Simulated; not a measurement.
# Al5As3H2Sr, a composed functional: a self-consistent calculation at fixed positions

Program: an electronic-structure code (development build), plane waves with its own PAW datasets. The cell is a stack of two films. It was generated, and needn't be a real material.

## Input

Lengths are in Å, energies in eV and positions fractional. Keys for the starting density, mixing and convergence are left out.

```yaml
crystal:
  lattice:
    - [4.295912, 0.040197, -0.056446]
    - [2.182766, 3.808479, -0.039054]
    - [-0.189681, -0.042025, 14.584639]
  atoms:
    - { symbol: Al, position: [0.565819, 0.137671, 0.078689] }
    - { symbol: Al, position: [0.91534, 0.483973, 0.285781] }
    - { symbol: Al, position: [0.25056, 0.797862, 0.47154] }
    - { symbol: As, position: [0.91247, 0.485715, 0.133238] }
    - { symbol: As, position: [0.245601, 0.820801, 0.328498] }
    - { symbol: As, position: [0.563808, 0.151444, 0.530447] }
    - { symbol: H, position: [0.490839, 0.38199, 0.745349] }
    - { symbol: H, position: [0.820296, 0.707851, 0.672543] }
    - { symbol: Al, position: [0.480027, 0.39235, 0.887722] }
    - { symbol: Al, position: [0.812403, 0.700486, 0.91366] }
    - { symbol: Sr, position: [0.170265, 0.05557, 0.716879] }
kpoints:
  mp_grid: { grid: [5, 5, 2], shift: [0.5, 0.5, 0.5] }
magnetization:
  spin_polarized: false
scf:
  occupations: { method: fermi_dirac }
  lower_state_search: "off"
hamiltonian:
  pseudopotentials: { kind: paw }
  xc: { exchange: r2scan, correlation: pbesol }
basis:
  ecutwfc: 500
```

## Result

- Free energy: -20918.6431 eV per cell, -1901.6948 eV per atom (its zero depends on the PAW datasets)
- Energy extrapolated to zero smearing: -20918.5990 eV per cell
- Valence electrons: 72
- k-points at the start of the run: 25
- Spin: not polarised

Electrons near each atom are the smooth valence density's integral over a sphere (radii in Å: Al 1.40, As 1.40, H 0.66, Sr 1.40). The spheres may overlap, only waves up to 11 Å⁻¹ are summed, and the values aren't ionic charges.

| Atom | Electrons |
|---|---|
| Al 1 | 1.83 |
| Al 2 | 2.16 |
| Al 3 | 2.31 |
| As 4 | 14.31 |
| As 5 | 14.45 |
| As 6 | 14.03 |
| H 7 | 0.62 |
| H 8 | 0.60 |
| Al 9 | 2.14 |
| Al 10 | 2.08 |
| Sr 11 | 7.99 |

Long-wave Fourier components of the smooth valence density, as its integral over the cell times exp(-iG·r), in electrons:

| h k l | d, Å | Re | Im |
|---|---|---|---|
| 0 0 1 | 14.581 | -10.4 | -11.1 |
| 0 0 2 | 7.290 | -2.63 | -7.52 |
| 0 0 3 | 4.860 | -4.32 | -4.11 |
| 0 1 0 | 3.788 | 3.57 | -1.23 |
| 1 1 0 | 3.766 | -0.98 | -4.38 |
| 1 0 0 | 3.707 | 1.16 | -4.58 |
| 0 1 -1 | 3.671 | -29.3 | -7.13 |
| 1 1 -1 | 3.669 | -2.44 | -8.85 |
| 0 1 1 | 3.661 | -6.31 | 12.0 |
| 0 0 4 | 3.645 | -3.61 | -10.4 |
| 1 1 1 | 3.624 | -16.7 | -12.2 |
| 1 0 -1 | 3.610 | 16.8 | 15.4 |
| 1 0 1 | 3.575 | 12.2 | -0.76 |
| 1 1 -2 | 3.381 | -6.20 | -0.60 |

This state isn't known to be the ground state.
